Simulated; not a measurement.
# Ni2F4, HSE06: a self-consistent calculation at fixed positions

Program: an electronic-structure code (development build), plane waves with its own PAW datasets. The cell matches entry 2100985 of the Crystallography Open Database, at 1.014 times its volume per atom.

## Input

Lengths are in Å, energies in eV and positions fractional. Keys for the starting density, mixing and convergence are left out.

```yaml
crystal:
  lattice:
    - [4.67075319, 0.0, 0.0]
    - [0.0, 4.67075319, 0.0]
    - [0.0, 0.0, 3.09756211]
  atoms:
    - { symbol: Ni, position: [0.0, 0.0, 0.0], spin: 2.0 }
    - { symbol: Ni, position: [0.5, 0.5, 0.5], spin: -2.0 }
    - { symbol: F, position: [0.30356, 0.30356, 0.0] }
    - { symbol: F, position: [0.19644, 0.80356, 0.5] }
    - { symbol: F, position: [0.69644, 0.69644, 0.0] }
    - { symbol: F, position: [0.80356, 0.19644, 0.5] }
kpoints:
  mp_grid: { grid: [4, 4, 6], shift: [0, 0, 0] }
magnetization:
  spin_polarized: true
scf:
  occupations: { method: fermi_dirac }
hamiltonian:
  pseudopotentials: { kind: paw }
  xc: hse06
basis:
  ecutwfc: 420
```

## Result

- Free energy: -14911.2339 eV per cell, -2485.2056 eV per atom (its zero depends on the PAW datasets)
- Energy extrapolated to zero smearing: -14911.2339 eV per cell
- Valence electrons: 64
- k-points at the start of the run: 28
- Spin: collinear
- Total spin moment of the cell: about 0.0 μB

Electrons near each atom are the smooth valence density's integral over a sphere (radii in Å: Ni 1.38, F 0.96). The spheres may overlap, only waves up to 11 Å⁻¹ are summed, and the values aren't ionic charges. The spin moments are the program's own, from other spheres that don't overlap.

| Atom | Electrons | Spin moment, μB |
|---|---|---|
| Ni 1 | 17.46 | 1.76 |
| Ni 2 | 17.46 | -1.76 |
| F 3 | 6.78 | -0.03 |
| F 4 | 6.78 | 0.03 |
| F 5 | 6.78 | -0.03 |
| F 6 | 6.78 | 0.03 |

Long-wave Fourier components of the smooth valence density, as its integral over the cell times exp(-iG·r), in electrons:

| h k l | d, Å | Re | Im |
|---|---|---|---|
| 1 1 0 | 3.303 | 30.3 | 0.00 |
| 1 -1 0 | 3.303 | 30.3 | 0.00 |
| 0 1 1 | 2.582 | 18.3 | 0.00 |
| 0 1 -1 | 2.582 | 18.3 | 0.00 |
| 1 0 1 | 2.582 | 18.3 | 0.00 |
| 1 0 -1 | 2.582 | 18.3 | 0.00 |
| 0 2 0 | 2.335 | 9.00 | 0.00 |
| 2 0 0 | 2.335 | 9.00 | 0.00 |
| 1 1 1 | 2.259 | -16.1 | 0.00 |
| 1 1 -1 | 2.259 | -16.1 | 0.00 |
| 1 -1 1 | 2.259 | 16.1 | 0.00 |
| 1 -1 -1 | 2.259 | 16.1 | 0.00 |
| 1 2 0 | 2.089 | 9.88 | 0.00 |
| 1 -2 0 | 2.089 | -9.88 | 0.00 |

This state isn't known to be the ground state.
